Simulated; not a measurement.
# Si4Nd2Ru2, PBE: a self-consistent calculation at fixed positions

Program: an electronic-structure code (development build), plane waves with its own PAW datasets. The cell matches entry 2020236 of the Crystallography Open Database, at 0.967 times its volume per atom.

## Input

Lengths are in Å, energies in eV and positions fractional. Keys for the starting density, mixing and convergence are left out.

```yaml
crystal:
  lattice:
    - [4.41279843, 0.0, 0.0]
    - [0.0, 4.00049551, 0.0]
    - [-1.72670765, 0.0, 7.96612971]
  atoms:
    - { symbol: Si, position: [0.03642, 0.25, 0.09074] }
    - { symbol: Si, position: [0.96358, 0.75, 0.90926] }
    - { symbol: Si, position: [0.66571, 0.25, 0.49133] }
    - { symbol: Si, position: [0.33429, 0.75, 0.50867] }
    - { symbol: Nd, position: [0.41301, 0.25, 0.79904] }
    - { symbol: Nd, position: [0.58699, 0.75, 0.20096] }
    - { symbol: Ru, position: [0.11787, 0.25, 0.38695] }
    - { symbol: Ru, position: [0.88213, 0.75, 0.61305] }
kpoints:
  mp_grid: { grid: [4, 5, 3], shift: [0.0, 0.5, 0.0] }
magnetization:
  spin_polarized: true
scf:
  occupations: { method: fermi_dirac }
hamiltonian:
  pseudopotentials: { kind: paw }
  xc: pbe
basis:
  ecutwfc: 420
```

## Result

- Free energy: -28968.8199 eV per cell, -3621.1025 eV per atom (its zero depends on the PAW datasets)
- Energy extrapolated to zero smearing: -28968.7023 eV per cell
- Valence electrons: 76
- k-points at the start of the run: 21
- Spin: collinear
- Total spin moment of the cell: about 6.6 μB

Electrons near each atom are the smooth valence density's integral over a sphere (radii in Å: Si 1.40, Nd 1.40, Ru 1.40). The spheres may overlap, only waves up to 11 Å⁻¹ are summed, and the values aren't ionic charges. The spin moments are the program's own, from other spheres that don't overlap.

| Atom | Electrons | Spin moment, μB |
|---|---|---|
| Si 1 | 3.56 | -0.01 |
| Si 2 | 3.56 | -0.01 |
| Si 3 | 4.19 | 0.00 |
| Si 4 | 4.19 | 0.00 |
| Nd 5 | 11.61 | 3.14 |
| Nd 6 | 11.61 | 3.14 |
| Ru 7 | 15.64 | -0.01 |
| Ru 8 | 15.64 | -0.01 |

Long-wave Fourier components of the smooth valence density, as its integral over the cell times exp(-iG·r), in electrons:

| h k l | d, Å | Re | Im |
|---|---|---|---|
| 0 0 1 | 7.966 | -16.1 | 0.00 |
| 1 0 0 | 4.313 | 4.38 | 0.00 |
| 1 0 -1 | 4.181 | -10.8 | 0.00 |
| 0 0 2 | 3.983 | -5.33 | 0.00 |
| 0 1 1 | 3.575 | -1.36 | 0.00 |
| 0 1 -1 | 3.575 | 1.36 | 0.00 |
| 1 0 1 | 3.495 | -14.3 | 0.00 |
| 1 0 -2 | 3.295 | -5.36 | 0.00 |
| 1 1 0 | 2.933 | -18.1 | 0.00 |
| 1 -1 0 | 2.933 | 18.1 | 0.00 |
| 1 1 -1 | 2.891 | 25.7 | 0.00 |
| 1 -1 -1 | 2.891 | -25.7 | 0.00 |
| 0 1 2 | 2.823 | 23.5 | 0.00 |
| 0 1 -2 | 2.823 | -23.5 | 0.00 |

This state isn't known to be the ground state. An open f shell has many self-consistent states, and a run often ends in a higher one.
